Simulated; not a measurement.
# Co2La2Ge2, PBE: a self-consistent calculation at fixed positions

Program: an electronic-structure code (development build), plane waves with its own PAW datasets. The cell is strained, with displaced atoms. It was generated, and needn't be a real material.

## Input

Lengths are in Å, energies in eV and positions fractional. Keys for the starting density, mixing and convergence are left out.

```yaml
crystal:
  lattice:
    - [4.277377, -0.010206, 0.006085]
    - [-0.010206, 4.242297, 0.041703]
    - [0.010197, 0.069882, 7.101659]
  atoms:
    - { symbol: Co, position: [0.986768, 0.021246, 0.002169] }
    - { symbol: Co, position: [0.539724, 0.552397, 0.001715] }
    - { symbol: La, position: [0.011364, 0.445614, 0.339351] }
    - { symbol: La, position: [0.522414, 0.986934, 0.654961] }
    - { symbol: Ge, position: [0.98327, 0.570337, 0.831878] }
    - { symbol: Ge, position: [0.494499, 0.030787, 0.205021] }
kpoints:
  mp_grid: { grid: [4, 4, 3], shift: [0.0, 0.5, 0.5] }
magnetization:
  spin_polarized: false
scf:
  occupations: { method: fermi_dirac, width: 0.0483 }
  lower_state_search: "off"
hamiltonian:
  pseudopotentials: { kind: paw }
  xc: pbe
basis:
  ecutwfc: 420
```

## Result

- Free energy: -31344.6765 eV per cell, -5224.1128 eV per atom (its zero depends on the PAW datasets)
- Energy extrapolated to zero smearing: -31344.6507 eV per cell
- Valence electrons: 84
- k-points at the start of the run: 24
- Spin: not polarised

Electrons near each atom are the smooth valence density's integral over a sphere (radii in Å: Co 1.39, La 1.40, Ge 1.40). The spheres may overlap, only waves up to 11 Å⁻¹ are summed, and the values aren't ionic charges.

| Atom | Electrons |
|---|---|
| Co 1 | 16.68 |
| Co 2 | 16.69 |
| La 3 | 8.27 |
| La 4 | 8.28 |
| Ge 5 | 13.26 |
| Ge 6 | 13.13 |

Long-wave Fourier components of the smooth valence density, as the integral over the cell of the density times exp(-iG·r), in electrons:

| h k l | d, Å | Re | Im |
|---|---|---|---|
| 0 0 1 | 7.101 | 32.3 | -1.74 |
| 1 0 0 | 4.277 | 0.39 | 6.09 |
| 0 1 0 | 4.242 | 1.90 | 3.87 |
| 0 1 1 | 3.673 | -9.48 | -4.89 |
| 1 0 1 | 3.669 | 0.53 | 15.5 |
| 1 0 -1 | 3.659 | 5.04 | -5.84 |
| 0 1 -1 | 3.610 | 6.33 | 14.9 |
| 0 0 2 | 3.550 | 8.42 | 2.65 |
| 1 -1 0 | 3.019 | -0.36 | -1.12 |
| 1 1 0 | 3.005 | -3.37 | -3.62 |
| 1 -1 -1 | 2.790 | 18.4 | -1.90 |
| 1 1 1 | 2.783 | 16.9 | -4.15 |
| 1 -1 1 | 2.767 | 23.8 | 0.88 |
| 1 1 -1 | 2.751 | 21.2 | -5.83 |

This state isn't known to be the ground state. Spin polarisation was switched off, and a magnetic state may lie much lower.
